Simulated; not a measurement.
# NiSi3P4, PBE: a self-consistent calculation at fixed positions

Program: an electronic-structure code (development build), plane waves with its own PAW datasets. The cell is a slab in vacuum. It was generated, and needn't be a real material.

## Input

Lengths are in Å, energies in eV and positions fractional. Keys for the starting density, mixing and convergence are left out.

```yaml
crystal:
  lattice:
    - [6.334863, 0.0, 0.0]
    - [1.955687, -4.794946, 0.0]
    - [0.0, 0.0, 13.981303]
  atoms:
    - { symbol: Ni, position: [0.345699, 0.780421, 0.256238] }
    - { symbol: Si, position: [0.122498, 0.488246, 0.107304] }
    - { symbol: P, position: [0.399311, 0.066296, 0.161433] }
    - { symbol: P, position: [0.072332, 0.715383, 0.228021] }
    - { symbol: P, position: [0.587811, 0.496693, 0.303432] }
    - { symbol: P, position: [0.827863, 0.298269, 0.058441] }
    - { symbol: Si, position: [0.530275, 0.776038, 0.028479] }
    - { symbol: Si, position: [0.748212, 0.152118, 0.187527] }
kpoints:
  mp_grid: { grid: [3, 4, 1], shift: [0.5, 0.0, 0.0] }
magnetization:
  spin_polarized: false
scf:
  occupations: { method: fermi_dirac }
  lower_state_search: "off"
hamiltonian:
  pseudopotentials: { kind: paw }
  xc: pbe
basis:
  ecutwfc: 420
```

## Result

- Free energy: -10764.3020 eV per cell, -1345.5378 eV per atom (its zero depends on the PAW datasets)
- Energy extrapolated to zero smearing: -10764.2169 eV per cell
- Valence electrons: 50
- k-points at the start of the run: 7
- Spin: not polarised

Electrons near each atom are the smooth valence density's integral over a sphere (radii in Å: Ni 1.38, Si 1.40, P 1.39). The spheres may overlap, only waves up to 11 Å⁻¹ are summed, and the values aren't ionic charges.

| Atom | Electrons |
|---|---|
| Ni 1 | 18.75 |
| Si 2 | 3.49 |
| P 3 | 4.81 |
| P 4 | 5.21 |
| P 5 | 5.24 |
| P 6 | 4.56 |
| Si 7 | 2.90 |
| Si 8 | 3.55 |

Long-wave Fourier components of the smooth valence density, as its integral over the cell times exp(-iG·r), in electrons:

| h k l | d, Å | Re | Im |
|---|---|---|---|
| 0 0 1 | 13.981 | 13.4 | -39.1 |
| 0 0 2 | 6.991 | -21.5 | -9.98 |
| 1 0 0 | 5.866 | -11.2 | -10.8 |
| 1 0 1 | 5.409 | -11.7 | 11.7 |
| 1 0 -1 | 5.409 | 13.4 | -8.52 |
| 0 1 0 | 4.795 | 0.35 | 14.5 |
| 1 1 0 | 4.678 | 13.2 | -12.1 |
| 0 0 3 | 4.660 | 0.20 | 14.9 |
| 0 1 1 | 4.536 | 15.6 | -3.58 |
| 0 1 -1 | 4.536 | -14.3 | -1.21 |
| 1 0 2 | 4.493 | 8.85 | 11.7 |
| 1 0 -2 | 4.493 | 8.84 | 17.0 |
| 1 1 1 | 4.436 | -11.3 | -14.4 |
| 1 1 -1 | 4.436 | 7.24 | 11.4 |

This state isn't known to be the ground state.
